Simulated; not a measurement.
# EuSnPd, r2SCAN +U with spin-orbit coupling: a self-consistent calculation at fixed positions

Program: an electronic-structure code (development build), plane waves with its own PAW datasets. The cell is a known structure type with other elements put in, then strained and with its atoms displaced. It was generated, and needn't be a real material.

## Input

Lengths are in Å, energies in eV and positions fractional. Keys for the starting density, mixing and convergence are left out.

```yaml
crystal:
  lattice:
    - [0.133493, 3.474234, 3.406574]
    - [3.563328, 0.007648, 3.532419]
    - [3.502351, 3.539103, 0.068624]
  atoms:
    - { symbol: Eu, position: [0.974646, 0.954552, 0.054481] }
    - { symbol: Sn, position: [0.169314, 0.247995, 0.265853] }
    - { symbol: Pd, position: [0.534982, 0.514453, 0.475377] }
kpoints:
  mp_grid: { grid: [5, 5, 5], shift: [0.0, 0.0, 0.5] }
magnetization:
  noncollinear: true
  spin_orbit: true
scf:
  occupations: { method: fermi_dirac, width: 0.0203 }
hamiltonian:
  pseudopotentials: { kind: paw_fr }
  xc: r2scan
  hubbard:
    projectors: all-electron-ortho-atomic
    sites: [{ species: Pd, l: d, u: 1.8, j: 0.39 }]
basis:
  ecutwfc: 500
```

## Result

- Free energy: -21762.1606 eV per cell, -7254.0535 eV per atom (its zero depends on the PAW datasets)
- Energy extrapolated to zero smearing: -21762.1565 eV per cell
- Valence electrons: 49
- k-points at the start of the run: 63
- Spin: spinor wavefunctions, with every site's spin moment under 0.01 μB

Electrons near each atom are the smooth valence density's integral over a sphere (radii in Å: Eu 1.40, Sn 1.40, Pd 1.40). The spheres may overlap, only waves up to 11 Å⁻¹ are summed, and the values aren't ionic charges.

| Atom | Electrons |
|---|---|
| Eu 1 | 14.69 |
| Sn 2 | 12.50 |
| Pd 3 | 17.27 |

Eigenvalues of the Hubbard occupation matrices (spin and orbital together):

- Pd 3 4d: 0.92 0.92 0.93 0.93 0.94 0.94 0.95 0.95 0.96 0.96

Long-wave Fourier components of the smooth valence density, as the integral over the cell of the density times exp(-iG·r), in electrons:

| h k l | d, Å | Re | Im |
|---|---|---|---|
| 1 1 1 | 4.084 | -6.30 | 12.7 |
| 0 1 0 | 4.073 | -2.57 | -5.51 |
| 0 0 1 | 3.976 | -3.72 | -16.1 |
| 1 0 0 | 3.878 | 2.76 | -3.73 |
| 1 0 1 | 3.502 | 15.1 | -6.48 |
| 0 1 1 | 3.461 | 14.5 | 1.03 |
| 1 1 0 | 3.431 | 13.9 | -3.91 |
| 1 2 1 | 2.509 | 23.1 | 3.44 |
| 1 1 2 | 2.489 | 23.9 | 0.21 |
| 0 1 -1 | 2.472 | 22.5 | 3.03 |
| 1 -1 0 | 2.436 | 23.0 | 0.86 |
| 2 1 1 | 2.430 | 20.3 | 3.68 |
| 1 0 -1 | 2.370 | 20.5 | 3.82 |
| 1 2 2 | 2.130 | 0.30 | -4.22 |

A later search on this cell and these settings reached a state 2314 meV per atom lower, so the state above isn't the ground state.
